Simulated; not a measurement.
# Cu4Si2Mg2S8, a composed functional: a self-consistent calculation at fixed positions

Program: an electronic-structure code (development build), plane waves with its own PAW datasets. The cell is strained, with displaced atoms. It was generated, and needn't be a real material.

## Input

Lengths are in Å, energies in eV and positions fractional. Keys for the starting density, mixing and convergence are left out.

```yaml
crystal:
  lattice:
    - [7.65744, -0.021431, -0.013045]
    - [-0.018271, 6.382719, 0.110157]
    - [-0.010658, 0.105562, 6.273258]
  atoms:
    - { symbol: Cu, position: [0.24337, 0.172545, 0.493733] }
    - { symbol: Cu, position: [0.243839, 0.818723, 0.999824] }
    - { symbol: Cu, position: [0.747396, 0.172218, 0.509751] }
    - { symbol: Cu, position: [0.751668, 0.818806, 0.007766] }
    - { symbol: Si, position: [0.017029, 0.324375, 1.5e-05] }
    - { symbol: Si, position: [0.500875, 0.668911, 0.487532] }
    - { symbol: Mg, position: [0.000515, 0.665274, 0.505133] }
    - { symbol: Mg, position: [0.494004, 0.359915, 0.998667] }
    - { symbol: S, position: [0.228984, 0.160065, 0.121091] }
    - { symbol: S, position: [0.262949, 0.839802, 0.615784] }
    - { symbol: S, position: [0.770022, 0.164232, 0.127902] }
    - { symbol: S, position: [0.732675, 0.827044, 0.608629] }
    - { symbol: S, position: [0.995725, 0.300546, 0.661362] }
    - { symbol: S, position: [0.491283, 0.691399, 0.142412] }
    - { symbol: S, position: [0.996373, 0.647075, 0.109621] }
    - { symbol: S, position: [0.509472, 0.349449, 0.605711] }
kpoints:
  mp_grid: { grid: [3, 3, 3], shift: [0.5, 0.5, 0.5] }
magnetization:
  spin_polarized: false
scf:
  occupations: { method: methfessel_paxton, width: 0.1171 }
  lower_state_search: "off"
hamiltonian:
  pseudopotentials: { kind: paw }
  xc: { exchange: { slater: 0.84, pbe: 0.16 }, correlation: pbe }
basis:
  ecutwfc: 420
```

## Result

- Free energy: -38047.7581 eV per cell, -2377.9849 eV per atom (its zero depends on the PAW datasets)
- Energy extrapolated to zero smearing: -38047.7581 eV per cell
- Valence electrons: 152
- k-points at the start of the run: 14
- Spin: not polarised

Electrons near each atom are the smooth valence density's integral over a sphere (radii in Å: Cu 1.40, Si 1.40, Mg 1.40, S 1.32). The spheres may overlap, only waves up to 11 Å⁻¹ are summed, and the values aren't ionic charges.

| Atom | Electrons |
|---|---|
| Cu 1 | 18.67 |
| Cu 2 | 18.73 |
| Cu 3 | 18.77 |
| Cu 4 | 18.64 |
| Si 5 | 3.93 |
| Si 6 | 3.80 |
| Mg 7 | 9.15 |
| Mg 8 | 9.08 |
| S 9 | 5.51 |
| S 10 | 5.40 |
| S 11 | 5.34 |
| S 12 | 5.44 |
| S 13 | 5.48 |
| S 14 | 5.53 |
| S 15 | 5.48 |
| S 16 | 5.47 |

Long-wave Fourier components of the smooth valence density, as its integral over the cell times exp(-iG·r), in electrons:

| h k l | d, Å | Re | Im |
|---|---|---|---|
| 1 0 0 | 7.657 | 1.73 | -0.35 |
| 0 1 0 | 6.380 | 19.5 | 1.60 |
| 0 0 1 | 6.271 | -0.07 | -0.64 |
| 1 -1 0 | 4.915 | 2.11 | -7.24 |
| 1 1 0 | 4.888 | 1.95 | 6.87 |
| 1 0 -1 | 4.859 | -7.57 | -1.74 |
| 1 0 1 | 4.844 | -9.44 | -0.46 |
| 0 1 1 | 4.550 | -1.00 | 41.4 |
| 0 1 -1 | 4.398 | -4.89 | 42.1 |
| 1 -1 -1 | 3.923 | 6.26 | 2.76 |
| 1 1 1 | 3.901 | 5.52 | 2.27 |
| 2 0 0 | 3.829 | -44.8 | -2.53 |
| 1 -1 1 | 3.816 | 6.73 | -1.61 |
| 1 1 -1 | 3.811 | 6.15 | -1.80 |

This state isn't known to be the ground state.
